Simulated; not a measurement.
# Ce2Bi8Te6, a composed functional: a self-consistent calculation at fixed positions

Program: an electronic-structure code (development build), plane waves with its own PAW datasets. The cell is a known structure type with other elements put in, at an estimated volume. It was generated, and needn't be a real material.

## Input

Lengths are in Å, energies in eV and positions fractional. Keys for the starting density, mixing and convergence are left out.

```yaml
crystal:
  lattice:
    - [0.0, 9.007745, 0.0]
    - [9.007745, 0.0, 0.0]
    - [4.503872, 4.503872, -6.652845]
  atoms:
    - { symbol: Ce, position: [0.0, 0.0, 0.0], spin: 1.0 }
    - { symbol: Ce, position: [0.5, 0.5, 0.0], spin: -1.0 }
    - { symbol: Bi, position: [0.7818, 0.2818, 0.728] }
    - { symbol: Bi, position: [0.2818, 0.4902, 0.728] }
    - { symbol: Bi, position: [0.4902, 0.9902, 0.728] }
    - { symbol: Bi, position: [0.9902, 0.7818, 0.728] }
    - { symbol: Bi, position: [0.7182, 0.5098, 0.272] }
    - { symbol: Bi, position: [0.2182, 0.7182, 0.272] }
    - { symbol: Bi, position: [0.0098, 0.2182, 0.272] }
    - { symbol: Bi, position: [0.5098, 0.0098, 0.272] }
    - { symbol: Te, position: [0.834, 0.334, 0.0] }
    - { symbol: Te, position: [0.334, 0.166, 0.0] }
    - { symbol: Te, position: [0.166, 0.666, 0.0] }
    - { symbol: Te, position: [0.666, 0.834, 0.0] }
    - { symbol: Te, position: [0.25, 0.25, 0.5] }
    - { symbol: Te, position: [0.75, 0.75, 0.5] }
kpoints:
  mp_grid: { grid: [3, 3, 3], shift: [0.0, 0.0, 0.0] }
magnetization:
  spin_polarized: true
scf:
  occupations: { method: methfessel_paxton, width: 0.0546 }
hamiltonian:
  pseudopotentials: { kind: paw }
  xc: { exchange: { b88: 0.63, pbe: 0.37 }, correlation: lyp }
basis:
  ecutwfc: 420
```

## Result

- Free energy: -154378.6431 eV per cell, -9648.6652 eV per atom (its zero depends on the PAW datasets)
- Energy extrapolated to zero smearing: -154378.6439 eV per cell
- Valence electrons: 240
- k-points at the start of the run: 6
- Spin: collinear

Electrons near each atom are the smooth valence density's integral over a sphere (radii in Å: Ce 1.40, Bi 1.40, Te 1.40). The spheres may overlap, only waves up to 11 Å⁻¹ are summed, and the values aren't ionic charges. The spin moments are the program's own, from other spheres that don't overlap.

| Atom | Electrons | Spin moment, μB |
|---|---|---|
| Ce 1 | 9.29 | 0.93 |
| Ce 2 | 9.29 | -0.93 |
| Bi 3 | 12.76 | 0.00 |
| Bi 4 | 12.76 | 0.00 |
| Bi 5 | 12.76 | 0.00 |
| Bi 6 | 12.76 | 0.00 |
| Bi 7 | 12.76 | 0.00 |
| Bi 8 | 12.76 | 0.00 |
| Bi 9 | 12.76 | 0.00 |
| Bi 10 | 12.76 | 0.00 |
| Te 11 | 14.14 | 0.00 |
| Te 12 | 14.14 | 0.00 |
| Te 13 | 14.14 | 0.00 |
| Te 14 | 14.14 | 0.00 |
| Te 15 | 14.03 | 0.00 |
| Te 16 | 14.03 | 0.00 |

Long-wave Fourier components of the smooth valence density, as its integral over the cell times exp(-iG·r), in electrons:

| h k l | d, Å | Re | Im |
|---|---|---|---|
| 0 0 1 | 6.653 | 32.8 | 0.00 |
| 1 1 1 | 6.369 | -5.10 | 0.00 |
| 1 -1 0 | 6.369 | -5.10 | 0.00 |
| 1 1 0 | 4.601 | -17.8 | 0.00 |
| 1 1 2 | 4.601 | -17.8 | 0.00 |
| 1 -1 1 | 4.601 | -17.8 | 0.00 |
| 1 -1 -1 | 4.601 | -17.8 | 0.00 |
| 0 2 1 | 4.504 | -7.23 | 0.00 |
| 2 0 1 | 4.504 | -7.23 | 0.00 |
| 1 2 2 | 3.856 | 5.78 | 0.00 |
| 2 1 2 | 3.856 | -5.78 | 0.00 |
| 1 2 1 | 3.856 | 5.78 | 0.00 |
| 1 -2 0 | 3.856 | -5.78 | 0.00 |
| 2 1 1 | 3.856 | -5.78 | 0.00 |

This state isn't known to be the ground state. An open f shell has many self-consistent states, and a run often ends in a higher one.
